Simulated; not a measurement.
# Ca4Cl4F4, a composed functional: a self-consistent calculation at fixed positions

Program: an electronic-structure code (development build), plane waves with its own PAW datasets. The cell is a slab in vacuum. It was generated, and needn't be a real material.

## Input

Lengths are in Å, energies in eV and positions fractional. Keys for the starting density, mixing and convergence are left out.

```yaml
crystal:
  lattice:
    - [3.784817, 0.0, 0.0]
    - [0.048597, 3.762598, 0.0]
    - [0.0, 0.0, 21.323699]
  atoms:
    - { symbol: Ca, position: [0.268512, 0.266067, 0.094237] }
    - { symbol: Ca, position: [0.218818, 0.327498, 0.406926] }
    - { symbol: Ca, position: [0.72456, 0.793185, 0.284019] }
    - { symbol: Ca, position: [0.719469, 0.843517, 0.594693] }
    - { symbol: Cl, position: [0.247059, 0.291152, 0.235337] }
    - { symbol: Cl, position: [0.204158, 0.33479, 0.54742] }
    - { symbol: Cl, position: [0.741449, 0.77774, 0.143428] }
    - { symbol: Cl, position: [0.720421, 0.825162, 0.457906] }
    - { symbol: F, position: [0.740896, 0.259978, 0.031117] }
    - { symbol: F, position: [0.721437, 0.286309, 0.347309] }
    - { symbol: F, position: [0.264367, 0.770264, 0.032901] }
    - { symbol: F, position: [0.233675, 0.811899, 0.345286] }
kpoints:
  mp_grid: { grid: [5, 5, 1], shift: [0.5, 0.5, 0.0] }
magnetization:
  spin_polarized: false
scf:
  occupations: { method: fermi_dirac }
  lower_state_search: "off"
hamiltonian:
  pseudopotentials: { kind: paw }
  xc: { exchange: r2scan, correlation: pbesol }
basis:
  ecutwfc: 500
```

## Result

- Free energy: -14914.4549 eV per cell, -1242.8712 eV per atom (its zero depends on the PAW datasets)
- Energy extrapolated to zero smearing: -14914.3556 eV per cell
- Valence electrons: 96
- k-points at the start of the run: 13
- Spin: not polarised

Electrons near each atom are the smooth valence density's integral over a sphere (radii in Å: Ca 1.40, Cl 1.28, F 0.96). The spheres may overlap, only waves up to 11 Å⁻¹ are summed, and the values aren't ionic charges.

| Atom | Electrons |
|---|---|
| Ca 1 | 8.49 |
| Ca 2 | 8.51 |
| Ca 3 | 8.48 |
| Ca 4 | 8.34 |
| Cl 5 | 6.34 |
| Cl 6 | 6.31 |
| Cl 7 | 6.32 |
| Cl 8 | 6.34 |
| F 9 | 6.59 |
| F 10 | 6.81 |
| F 11 | 6.60 |
| F 12 | 6.81 |

Long-wave Fourier components of the smooth valence density, as the integral over the cell of the density times exp(-iG·r), in electrons:

| h k l | d, Å | Re | Im |
|---|---|---|---|
| 0 0 1 | 21.324 | -12.6 | -41.4 |
| 0 0 2 | 10.662 | 13.2 | -5.22 |
| 0 0 3 | 7.108 | 15.5 | -8.73 |
| 0 0 4 | 5.331 | -7.09 | -25.0 |
| 0 0 5 | 4.265 | 5.50 | -2.38 |
| 1 0 0 | 3.784 | -2.86 | -0.04 |
| 0 1 0 | 3.763 | 2.34 | -0.71 |
| 1 0 1 | 3.726 | -4.69 | -3.10 |
| 1 0 -1 | 3.726 | 1.45 | -5.77 |
| 0 1 1 | 3.705 | -3.33 | -3.18 |
| 0 1 -1 | 3.705 | 1.56 | -4.76 |
| 1 0 2 | 3.567 | 2.16 | -2.84 |
| 1 0 -2 | 3.567 | -1.53 | -5.92 |
| 0 0 6 | 3.554 | -6.54 | -6.51 |

This state isn't known to be the ground state.
